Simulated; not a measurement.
# P3Ag3Ca3, PBEsol: a self-consistent calculation at fixed positions

Program: an electronic-structure code (development build), plane waves with its own PAW datasets. The cell is strained, with displaced atoms. It was generated, and needn't be a real material.

## Input

Lengths are in Å, energies in eV and positions fractional. Keys for the starting density, mixing and convergence are left out.

```yaml
crystal:
  lattice:
    - [6.981451, -0.025799, -0.112792]
    - [-3.513068, 6.121578, -0.123813]
    - [-0.066827, -0.123287, 3.994282]
  atoms:
    - { symbol: P, position: [0.340117, 0.685524, 0.021712] }
    - { symbol: P, position: [0.674089, 0.344496, 0.011505] }
    - { symbol: Ag, position: [0.261638, 0.009969, 0.023222] }
    - { symbol: Ag, position: [0.742733, 0.749266, 0.031657] }
    - { symbol: Ag, position: [0.005781, 0.234682, 0.997424] }
    - { symbol: Ca, position: [0.572401, 0.990954, 0.489259] }
    - { symbol: Ca, position: [0.415473, 0.430267, 0.532443] }
    - { symbol: Ca, position: [0.00817, 0.600378, 0.517048] }
    - { symbol: P, position: [0.014274, 0.00087, 0.532599] }
kpoints:
  mp_grid: { grid: [3, 3, 5], shift: [0.0, 0.0, 0.0] }
magnetization:
  spin_polarized: false
scf:
  occupations: { method: fermi_dirac }
  lower_state_search: "off"
hamiltonian:
  pseudopotentials: { kind: paw }
  xc: pbesol
basis:
  ecutwfc: 420
```

## Result

- Free energy: -30174.7904 eV per cell, -3352.7545 eV per atom (its zero depends on the PAW datasets)
- Energy extrapolated to zero smearing: -30174.7878 eV per cell
- Valence electrons: 102
- k-points at the start of the run: 23
- Spin: not polarised

Electrons near each atom are the smooth valence density's integral over a sphere (radii in Å: P 1.39, Ag 1.40, Ca 1.40). The spheres may overlap, only waves up to 11 Å⁻¹ are summed, and the values aren't ionic charges.

| Atom | Electrons |
|---|---|
| P 1 | 4.62 |
| P 2 | 4.51 |
| Ag 3 | 18.22 |
| Ag 4 | 18.18 |
| Ag 5 | 18.14 |
| Ca 6 | 8.62 |
| Ca 7 | 8.58 |
| Ca 8 | 8.59 |
| P 9 | 4.62 |

Long-wave Fourier components of the smooth valence density, as the integral over the cell of the density times exp(-iG·r), in electrons:

| h k l | d, Å | Re | Im |
|---|---|---|---|
| 0 1 0 | 6.100 | 12.7 | 1.20 |
| 1 -1 0 | 6.081 | 12.9 | 0.29 |
| 1 0 0 | 6.034 | 8.57 | -1.74 |
| 0 0 1 | 3.987 | 26.6 | -3.21 |
| 1 -2 0 | 3.527 | -14.2 | -12.7 |
| 1 1 0 | 3.500 | -14.9 | -17.6 |
| 2 -1 0 | 3.489 | -12.5 | 16.2 |
| 0 1 -1 | 3.434 | 11.5 | 1.12 |
| 1 0 -1 | 3.420 | 10.7 | -0.80 |
| 1 -1 1 | 3.336 | 13.4 | -0.41 |
| 1 -1 -1 | 3.333 | 16.3 | 1.32 |
| 0 1 1 | 3.249 | 17.5 | -5.50 |
| 1 0 1 | 3.240 | 13.5 | 1.45 |
| 0 2 0 | 3.050 | -1.82 | -4.19 |

This state isn't known to be the ground state.
